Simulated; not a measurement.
# SiAl2Se4, PBE: a self-consistent calculation at fixed positions

Program: an electronic-structure code (development build), plane waves with its own PAW datasets. The cell is a known structure type with other elements put in, then strained and with its atoms displaced. It was generated, and needn't be a real material.

## Input

Lengths are in Å, energies in eV and positions fractional. Keys for the starting density, mixing and convergence are left out.

```yaml
crystal:
  lattice:
    - [0.055936, 5.452794, 0.063089]
    - [5.497402, 0.055936, -0.045035]
    - [2.821271, 2.691884, -5.539377]
  atoms:
    - { symbol: Si, position: [0.035826, 0.967969, 0.985124] }
    - { symbol: Al, position: [0.767384, 0.277965, 0.473139] }
    - { symbol: Se, position: [0.391065, 0.341148, 0.785155] }
    - { symbol: Se, position: [0.609535, 0.117967, 0.282944] }
    - { symbol: Se, position: [0.897267, 0.871038, 0.713583] }
    - { symbol: Se, position: [0.135026, 0.60928, 0.272344] }
    - { symbol: Al, position: [0.519425, 0.467679, 0.016188] }
kpoints:
  mp_grid: { grid: [4, 4, 3], shift: [0.0, 0.5, 0.5] }
magnetization:
  spin_polarized: false
scf:
  occupations: { method: fermi_dirac }
  lower_state_search: "off"
hamiltonian:
  pseudopotentials: { kind: paw }
  xc: pbe
basis:
  ecutwfc: 420
```

## Result

- Free energy: -23589.1700 eV per cell, -3369.8814 eV per atom (its zero depends on the PAW datasets)
- Energy extrapolated to zero smearing: -23589.1381 eV per cell
- Valence electrons: 74
- k-points at the start of the run: 24
- Spin: not polarised

Electrons near each atom are the smooth valence density's integral over a sphere (radii in Å: Si 1.40, Al 1.40, Se 1.40). The spheres may overlap, only waves up to 11 Å⁻¹ are summed, and the values aren't ionic charges.

| Atom | Electrons |
|---|---|
| Si 1 | 3.27 |
| Al 2 | 2.49 |
| Se 3 | 15.25 |
| Se 4 | 15.26 |
| Se 5 | 15.11 |
| Se 6 | 15.25 |
| Al 7 | 2.41 |

Long-wave Fourier components of the smooth valence density, as its integral over the cell times exp(-iG·r), in electrons:

| h k l | d, Å | Re | Im |
|---|---|---|---|
| 0 0 1 | 5.547 | -2.33 | -0.47 |
| 0 1 1 | 4.957 | -2.53 | 0.48 |
| 1 0 0 | 4.938 | -0.22 | -0.77 |
| 0 1 0 | 4.893 | 2.15 | -3.50 |
| 1 0 1 | 4.848 | -4.11 | -3.80 |
| 1 1 1 | 3.911 | 1.82 | -1.98 |
| 1 -1 0 | 3.831 | 0.85 | -5.60 |
| 1 1 0 | 3.204 | 0.46 | 45.2 |
| 1 -1 -1 | 3.194 | -0.43 | -44.8 |
| 1 1 2 | 3.189 | -3.32 | -43.2 |
| 1 -1 1 | 3.112 | 12.1 | 42.1 |
| 1 0 -1 | 3.094 | -1.75 | -5.38 |
| 0 1 2 | 3.092 | 8.66 | -3.73 |
| 0 1 -1 | 3.045 | -3.50 | -5.01 |

This state isn't known to be the ground state.
